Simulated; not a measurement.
# P4Sc4, r2SCAN: a self-consistent calculation at fixed positions

Program: an electronic-structure code (development build), plane waves with its own PAW datasets. The cell is strained, with displaced atoms. It was generated, and needn't be a real material.

## Input

Lengths are in Å, energies in eV and positions fractional. Keys for the starting density, mixing and convergence are left out.

```yaml
crystal:
  lattice:
    - [-5.360536, -0.116112, 0.056996]
    - [-0.056996, 0.010974, 5.24222]
    - [-2.592654, 5.296405, 2.660582]
  atoms:
    - { symbol: P, position: [0.23904, 0.257056, 0.510666] }
    - { symbol: P, position: [0.735028, 0.755012, 0.489339] }
    - { symbol: P, position: [0.058184, 0.50158, 0.007163] }
    - { symbol: P, position: [0.48622, 0.990717, 0.982114] }
    - { symbol: Sc, position: [0.952075, 0.965769, 0.029671] }
    - { symbol: Sc, position: [0.450397, 0.498665, 0.051613] }
    - { symbol: Sc, position: [0.213508, 0.717437, 0.490535] }
    - { symbol: Sc, position: [0.750049, 0.258846, 0.520983] }
kpoints:
  mp_grid: { grid: [4, 4, 4], shift: [0.5, 0.0, 0.5] }
magnetization:
  spin_polarized: false
scf:
  occupations: { method: gaussian, width: 0.2093 }
  lower_state_search: "off"
hamiltonian:
  pseudopotentials: { kind: paw }
  xc: r2scan
basis:
  ecutwfc: 500
```

## Result

- Free energy: -11610.4515 eV per cell, -1451.3064 eV per atom (its zero depends on the PAW datasets)
- Energy extrapolated to zero smearing: -11610.4468 eV per cell
- Valence electrons: 64
- k-points at the start of the run: 32
- Spin: not polarised

Electrons near each atom are the smooth valence density's integral over a sphere (radii in Å: P 1.39, Sc 1.40). The spheres may overlap, only waves up to 11 Å⁻¹ are summed, and the values aren't ionic charges.

| Atom | Electrons |
|---|---|
| P 1 | 4.83 |
| P 2 | 4.75 |
| P 3 | 4.80 |
| P 4 | 4.79 |
| Sc 5 | 9.62 |
| Sc 6 | 9.86 |
| Sc 7 | 9.61 |
| Sc 8 | 9.63 |

Long-wave Fourier components of the smooth valence density, as the integral over the cell of the density times exp(-iG·r), in electrons:

| h k l | d, Å | Re | Im |
|---|---|---|---|
| 0 0 1 | 5.345 | -0.50 | -3.64 |
| 1 0 0 | 4.874 | 1.68 | -1.47 |
| 0 1 1 | 4.715 | 4.67 | 3.82 |
| 1 0 1 | 4.707 | -3.29 | -1.28 |
| 0 1 0 | 4.697 | -2.51 | 1.84 |
| 1 1 1 | 3.787 | 0.98 | 0.95 |
| 1 -1 0 | 3.706 | -0.19 | 3.86 |
| 1 1 0 | 3.131 | 16.2 | 8.06 |
| 1 -1 -1 | 3.095 | 16.3 | 6.94 |
| 1 1 2 | 3.051 | 16.5 | 0.20 |
| 1 0 -1 | 3.028 | -0.09 | -1.42 |
| 1 -1 1 | 2.999 | 17.9 | -0.71 |
| 0 1 2 | 2.954 | -3.47 | 3.51 |
| 0 1 -1 | 2.940 | 0.05 | 0.33 |

This state isn't known to be the ground state.
